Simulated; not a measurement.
# C2OSeH3Cl3, PBE: a self-consistent calculation at fixed positions

Program: an electronic-structure code (development build), plane waves with its own PAW datasets. The system is an isolated atom, molecule or cluster in a periodic box.

## Input

Lengths are in Å, energies in eV and positions fractional. Keys for the starting density, mixing and convergence are left out.

```yaml
crystal:
  lattice:
    - [16.018664, 0.0, 0.0]
    - [0.0, 15.375436, 0.0]
    - [0.0, 0.0, 14.022962]
  atoms:
    - { symbol: C, position: [0.586966219, 0.492735447, 0.527314921] }
    - { symbol: C, position: [0.506848443, 0.530185533, 0.495295165] }
    - { symbol: O, position: [0.452971011, 0.468753011, 0.43274483] }
    - { symbol: Se, position: [0.42542442, 0.375707985, 0.508611309] }
    - { symbol: H, position: [0.566793138, 0.443761501, 0.578775598] }
    - { symbol: Cl, position: [0.639378541, 0.441938966, 0.435047544] }
    - { symbol: H, position: [0.62515145, 0.546453162, 0.551050546] }
    - { symbol: Cl, position: [0.443542951, 0.565358907, 0.58805609] }
    - { symbol: Cl, position: [0.526715789, 0.624292015, 0.41194391] }
    - { symbol: H, position: [0.360621459, 0.416833785, 0.568818705] }
kpoints:
  mp_grid: { grid: [1, 1, 1], shift: [0.0, 0.0, 0.0] }
magnetization:
  spin_polarized: false
scf:
  occupations: { method: fermi_dirac }
  lower_state_search: "off"
hamiltonian:
  pseudopotentials: { kind: paw }
  xc: pbe
basis:
  ecutwfc: 420
```

## Result

- Free energy: -9823.2252 eV per cell, -982.3225 eV per atom (its zero depends on the PAW datasets)
- Energy extrapolated to zero smearing: -9823.2252 eV per cell
- Valence electrons: 54
- k-points at the start of the run: 1
- Spin: not polarised

Electrons near each atom are the smooth valence density's integral over a sphere (radii in Å: C 1.06, O 0.95, Se 1.40, H 0.66, Cl 1.28). The spheres may overlap, only waves up to 11 Å⁻¹ are summed, and the values aren't ionic charges.

| Atom | Electrons |
|---|---|
| C 1 | 4.67 |
| C 2 | 4.31 |
| O 3 | 5.67 |
| Se 4 | 15.34 |
| H 5 | 0.87 |
| Cl 6 | 6.40 |
| H 7 | 0.88 |
| Cl 8 | 6.39 |
| Cl 9 | 6.23 |
| H 10 | 0.70 |

Long-wave Fourier components of the smooth valence density, as its integral over the cell times exp(-iG·r), in electrons:

| h k l | d, Å | Re | Im |
|---|---|---|---|
| 1 0 0 | 16.019 | -46.7 | -2.27 |
| 0 1 0 | 15.375 | -44.8 | -7.08 |
| 0 0 1 | 14.023 | -49.1 | -2.76 |
| 1 1 0 | 11.092 | 35.0 | 5.70 |
| 1 -1 0 | 11.092 | 42.2 | -4.36 |
| 1 0 1 | 10.551 | 45.4 | 4.62 |
| 1 0 -1 | 10.551 | 39.4 | 0.21 |
| 0 1 1 | 10.361 | 41.2 | 9.77 |
| 0 1 -1 | 10.361 | 40.2 | 5.65 |
| 1 1 1 | 8.700 | -34.6 | -8.16 |
| 1 1 -1 | 8.700 | -28.1 | -4.91 |
| 1 -1 1 | 8.700 | -40.3 | 3.41 |
| 1 -1 -1 | 8.700 | -37.1 | 6.46 |
| 2 0 0 | 8.009 | 29.1 | 6.81 |

This state isn't known to be the ground state.
